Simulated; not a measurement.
# Li2Si6Pd2, PBE: a self-consistent calculation at fixed positions

Program: an electronic-structure code (development build), plane waves with its own PAW datasets. The cell is disordered. It was generated, and needn't be a real material.

## Input

Lengths are in Å, energies in eV and positions fractional. Keys for the starting density, mixing and convergence are left out.

```yaml
crystal:
  lattice:
    - [6.060663, -0.744978, -0.846455]
    - [0.467125, 5.733089, 0.239785]
    - [0.050657, 0.06788, 5.773095]
  atoms:
    - { symbol: Li, position: [0.30361, 0.571945, 0.971647] }
    - { symbol: Li, position: [0.618042, 0.295539, 0.243301] }
    - { symbol: Si, position: [0.746006, 0.79998, 0.284485] }
    - { symbol: Si, position: [0.619327, 0.360581, 0.693919] }
    - { symbol: Si, position: [0.445344, 0.733093, 0.562471] }
    - { symbol: Si, position: [0.94963, 0.289144, 0.978754] }
    - { symbol: Pd, position: [0.060314, 0.465625, 0.42791] }
    - { symbol: Pd, position: [0.202162, 0.972608, 0.223143] }
    - { symbol: Si, position: [0.519466, 0.984572, 0.914344] }
    - { symbol: Si, position: [0.010321, 0.01552, 0.63786] }
kpoints:
  mp_grid: { grid: [3, 3, 3], shift: [0.0, 0.5, 0.0] }
magnetization:
  spin_polarized: false
scf:
  occupations: { method: fermi_dirac }
  lower_state_search: "off"
hamiltonian:
  pseudopotentials: { kind: paw }
  xc: pbe
basis:
  ecutwfc: 420
```

## Result

- Free energy: -18167.6278 eV per cell, -1816.7628 eV per atom (its zero depends on the PAW datasets)
- Energy extrapolated to zero smearing: -18167.5648 eV per cell
- Valence electrons: 66
- k-points at the start of the run: 14
- Spin: not polarised

Electrons near each atom are the smooth valence density's integral over a sphere (radii in Å: Li 1.40, Si 1.40, Pd 1.40). The spheres may overlap, only waves up to 11 Å⁻¹ are summed, and the values aren't ionic charges.

| Atom | Electrons |
|---|---|
| Li 1 | 2.58 |
| Li 2 | 2.66 |
| Si 3 | 2.98 |
| Si 4 | 3.12 |
| Si 5 | 3.15 |
| Si 6 | 3.04 |
| Pd 7 | 17.02 |
| Pd 8 | 17.09 |
| Si 9 | 3.12 |
| Si 10 | 2.82 |

Long-wave Fourier components of the smooth valence density, as its integral over the cell times exp(-iG·r), in electrons:

| h k l | d, Å | Re | Im |
|---|---|---|---|
| 1 0 0 | 6.107 | 14.8 | -16.9 |
| 0 1 0 | 5.744 | 0.88 | -1.41 |
| 0 0 1 | 5.718 | -9.86 | -19.7 |
| 1 0 -1 | 4.469 | 2.40 | 11.4 |
| 1 -1 0 | 4.270 | -11.1 | -3.11 |
| 0 1 1 | 4.154 | 15.1 | -6.25 |
| 1 1 0 | 4.104 | -3.22 | -10.9 |
| 0 1 -1 | 3.958 | 11.5 | 7.61 |
| 1 0 1 | 3.931 | -23.2 | -8.43 |
| 1 -1 -1 | 3.647 | 17.6 | -9.05 |
| 1 1 -1 | 3.418 | 19.4 | -4.23 |
| 1 1 1 | 3.256 | 2.49 | -1.16 |
| 1 -1 1 | 3.232 | -3.59 | -3.41 |
| 2 0 0 | 3.054 | 0.24 | -15.7 |

This state isn't known to be the ground state.
